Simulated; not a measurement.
# Ti2Pr2Ge2, PBE +U: a self-consistent calculation at fixed positions

Program: an electronic-structure code (development build), plane waves with its own PAW datasets. The cell matches entry 1526895 of the Crystallography Open Database, at 0.997 times its volume per atom.

## Input

Lengths are in Å, energies in eV and positions fractional. Keys for the starting density, mixing and convergence are left out.

```yaml
crystal:
  lattice:
    - [4.11265268, 0.0, 0.0]
    - [0.0, 4.11265268, 0.0]
    - [0.0, 0.0, 7.8636876]
  atoms:
    - { symbol: Ti, position: [0.75, 0.25, 0.0] }
    - { symbol: Ti, position: [0.25, 0.75, 0.0] }
    - { symbol: Pr, position: [0.25, 0.25, 0.65] }
    - { symbol: Pr, position: [0.75, 0.75, 0.35] }
    - { symbol: Ge, position: [0.25, 0.25, 0.222] }
    - { symbol: Ge, position: [0.75, 0.75, 0.778] }
kpoints:
  mp_grid: { grid: [5, 5, 3], shift: [0.0, 0.0, 0.0] }
magnetization:
  spin_polarized: true
scf:
  occupations: { method: fermi_dirac, width: 0.0353 }
hamiltonian:
  pseudopotentials: { kind: paw }
  xc: pbe
  hubbard:
    projectors: all-electron-ortho-atomic
    sites: [{ species: Pr, l: f, u_eff: 4.89 }]
basis:
  ecutwfc: 420
```

## Result

- Free energy: -27460.8529 eV per cell, -4576.8088 eV per atom (its zero depends on the PAW datasets)
- Energy extrapolated to zero smearing: -27460.8419 eV per cell
- Valence electrons: 78
- k-points at the start of the run: 38 (the crystal's symmetry wasn't imposed)
- Spin: collinear
- Total spin moment of the cell: about 6.2 μB

Electrons near each atom are the smooth valence density's integral over a sphere (radii in Å: Ti 1.40, Pr 1.40, Ge 1.40). The spheres may overlap, only waves up to 11 Å⁻¹ are summed, and the values aren't ionic charges. The spin moments are the program's own, from other spheres that don't overlap.

| Atom | Electrons | Spin moment, μB |
|---|---|---|
| Ti 1 | 10.92 | 0.33 |
| Ti 2 | 10.92 | 0.33 |
| Pr 3 | 10.45 | 2.21 |
| Pr 4 | 10.45 | 2.21 |
| Ge 5 | 13.16 | -0.02 |
| Ge 6 | 13.16 | -0.02 |

Long-wave Fourier components of the smooth valence density, as its integral over the cell times exp(-iG·r), in electrons:

| h k l | d, Å | Re | Im |
|---|---|---|---|
| 0 0 1 | 7.864 | 13.5 | 0.00 |
| 0 0 2 | 3.932 | -8.24 | 0.00 |
| 0 1 1 | 3.644 | -9.69 | 0.00 |
| 0 1 -1 | 3.644 | 9.69 | 0.00 |
| 1 0 1 | 3.644 | -9.71 | 0.00 |
| 1 0 -1 | 3.644 | 9.71 | 0.00 |
| 1 1 0 | 2.908 | -15.6 | 0.00 |
| 1 -1 0 | 2.908 | 15.6 | 0.00 |
| 0 1 2 | 2.842 | -16.1 | 0.00 |
| 0 1 -2 | 2.842 | 16.1 | 0.00 |
| 1 0 2 | 2.842 | -16.1 | 0.00 |
| 1 0 -2 | 2.842 | 16.1 | 0.00 |
| 1 1 1 | 2.728 | 15.8 | 0.00 |
| 1 1 -1 | 2.728 | 15.8 | 0.00 |

A later search on this cell and these settings reached a lower state, so the state above isn't the ground state. An open f shell has many self-consistent states, and a run often ends in a higher one.
